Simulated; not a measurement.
# LuOs6Ge6, PBE: a self-consistent calculation at fixed positions

Program: an electronic-structure code (development build), plane waves with its own PAW datasets. The cell is disordered. It was generated, and needn't be a real material.

## Input

Lengths are in Å, energies in eV and positions fractional. Keys for the starting density, mixing and convergence are left out.

```yaml
crystal:
  lattice:
    - [5.964465, 0.289173, 0.438663]
    - [-0.168036, 5.15065, -1.561576]
    - [-0.230397, 0.037695, 6.375128]
  atoms:
    - { symbol: Lu, position: [0.08305, 0.632471, 0.179636] }
    - { symbol: Os, position: [0.442281, 0.507631, 0.870583] }
    - { symbol: Os, position: [0.021993, 0.130225, 0.177447] }
    - { symbol: Os, position: [0.236283, 0.34712, 0.514256] }
    - { symbol: Os, position: [0.434204, 0.978903, 0.851453] }
    - { symbol: Os, position: [0.826201, 0.429559, 0.666018] }
    - { symbol: Os, position: [0.751383, 0.815395, 0.51388] }
    - { symbol: Ge, position: [0.509848, 0.491354, 0.28548] }
    - { symbol: Ge, position: [0.375636, 0.912905, 0.451244] }
    - { symbol: Ge, position: [0.76497, 0.814544, 0.973319] }
    - { symbol: Ge, position: [0.733359, 0.27797, 0.990391] }
    - { symbol: Ge, position: [0.09903, 0.218572, 0.829322] }
    - { symbol: Ge, position: [0.106973, 0.784154, 0.664416] }
kpoints:
  mp_grid: { grid: [3, 4, 3], shift: [0.0, 0.0, 0.0] }
magnetization:
  spin_polarized: false
scf:
  occupations: { method: fermi_dirac }
  lower_state_search: "off"
hamiltonian:
  pseudopotentials: { kind: paw }
  xc: pbe
basis:
  ecutwfc: 420
```

## Result

- Free energy: -108797.4847 eV per cell, -8369.0373 eV per atom (its zero depends on the PAW datasets)
- Energy extrapolated to zero smearing: -108797.3225 eV per cell
- Valence electrons: 205
- k-points at the start of the run: 19
- Spin: not polarised

Electrons near each atom are the smooth valence density's integral over a sphere (radii in Å: Lu 1.40, Os 1.40, Ge 1.40). The spheres may overlap, only waves up to 11 Å⁻¹ are summed, and the values aren't ionic charges.

| Atom | Electrons |
|---|---|
| Lu 1 | 23.42 |
| Os 2 | 15.29 |
| Os 3 | 15.15 |
| Os 4 | 15.39 |
| Os 5 | 15.27 |
| Os 6 | 15.21 |
| Os 7 | 15.06 |
| Ge 8 | 13.52 |
| Ge 9 | 13.75 |
| Ge 10 | 13.72 |
| Ge 11 | 14.04 |
| Ge 12 | 14.14 |
| Ge 13 | 13.95 |

Long-wave Fourier components of the smooth valence density, as its integral over the cell times exp(-iG·r), in electrons:

| h k l | d, Å | Re | Im |
|---|---|---|---|
| 0 0 1 | 6.114 | 8.59 | 11.4 |
| 1 0 0 | 5.983 | 13.6 | -9.43 |
| 0 1 0 | 5.165 | -13.9 | 9.26 |
| 0 1 -1 | 4.647 | -9.19 | -21.7 |
| 1 0 1 | 4.359 | -0.70 | 4.81 |
| 1 0 -1 | 4.199 | 9.87 | 23.2 |
| 1 1 0 | 3.919 | -3.54 | -2.82 |
| 1 -1 0 | 3.901 | 3.00 | 1.55 |
| 1 -1 1 | 3.714 | 0.48 | 3.71 |
| 1 1 -1 | 3.628 | -1.23 | 16.0 |
| 0 1 1 | 3.489 | 7.50 | -1.98 |
| 0 0 2 | 3.057 | 1.95 | -0.18 |
| 1 1 1 | 3.046 | 30.8 | -5.00 |
| 0 1 -2 | 3.034 | 7.87 | -9.77 |

This state isn't known to be the ground state.
